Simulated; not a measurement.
# Os4Yb2, a composed functional: a self-consistent calculation at fixed positions

Program: an electronic-structure code (development build), plane waves with its own PAW datasets. The cell is a known structure type with other elements put in, at an estimated volume. It was generated, and needn't be a real material.

## Input

Lengths are in Å, energies in eV and positions fractional. Keys for the starting density, mixing and convergence are left out.

```yaml
crystal:
  lattice:
    - [0.0, 3.65098474, 3.65098474]
    - [3.65098474, 0.0, 3.65098474]
    - [3.65098474, 3.65098474, 0.0]
  atoms:
    - { symbol: Os, position: [0.625, 0.625, 0.625], spin: 2.0 }
    - { symbol: Os, position: [0.125, 0.625, 0.625], spin: -2.0 }
    - { symbol: Os, position: [0.625, 0.625, 0.125], spin: 2.0 }
    - { symbol: Os, position: [0.625, 0.125, 0.625], spin: -2.0 }
    - { symbol: Yb, position: [0.0, 0.0, 0.0], spin: 1.0 }
    - { symbol: Yb, position: [0.25, 0.25, 0.25], spin: -1.0 }
kpoints:
  mp_grid: { grid: [4, 4, 4], shift: [0, 0, 0] }
magnetization:
  spin_polarized: true
scf:
  occupations: { method: fermi_dirac }
hamiltonian:
  pseudopotentials: { kind: paw }
  xc:
    exchange: pbe
    correlation: pbe
    exx: [{ coeff: 0.25, omega: 1.075 }, { coeff: 0.111 }]
basis:
  ecutwfc: 420
```

## Result

- Free energy: -73123.9157 eV per cell, -12187.3193 eV per atom (its zero depends on the PAW datasets)
- Energy extrapolated to zero smearing: -73123.8418 eV per cell
- Valence electrons: 112
- k-points at the start of the run: 18
- Spin: collinear
- Total spin moment of the cell: about 0.0 μB

Electrons near each atom are the smooth valence density's integral over a sphere (radii in Å: Os 1.40, Yb 1.40). The spheres may overlap, only waves up to 11 Å⁻¹ are summed, and the values aren't ionic charges. The spin moments are the program's own, from other spheres that don't overlap.

| Atom | Electrons | Spin moment, μB |
|---|---|---|
| Os 1 | 15.29 | 0.00 |
| Os 2 | 15.29 | 0.00 |
| Os 3 | 15.29 | 0.00 |
| Os 4 | 15.29 | 0.00 |
| Yb 5 | 22.18 | 0.95 |
| Yb 6 | 22.18 | -0.95 |

Long-wave Fourier components of the smooth valence density, as the integral over the cell of the density times exp(-iG·r), in electrons:

| h k l | d, Å | Re | Im |
|---|---|---|---|
| 0 0 1 | 4.216 | 2.51 | -2.51 |
| 0 1 0 | 4.216 | 2.51 | -2.51 |
| 1 0 0 | 4.216 | 2.51 | -2.51 |
| 1 1 1 | 4.216 | 2.51 | 2.51 |
| 1 -1 0 | 2.582 | 29.3 | 0.00 |
| 0 1 -1 | 2.582 | 29.3 | 0.00 |
| 1 0 -1 | 2.582 | 29.3 | 0.00 |
| 1 2 1 | 2.582 | 29.3 | 0.00 |
| 2 1 1 | 2.582 | 29.3 | 0.00 |
| 1 1 2 | 2.582 | 29.3 | 0.00 |
| 0 2 1 | 2.202 | 21.4 | 21.4 |
| 1 -1 1 | 2.202 | 21.4 | -21.4 |
| 1 -1 -1 | 2.202 | 21.4 | 21.4 |
| 2 0 1 | 2.202 | 21.4 | 21.4 |

This state isn't known to be the ground state.
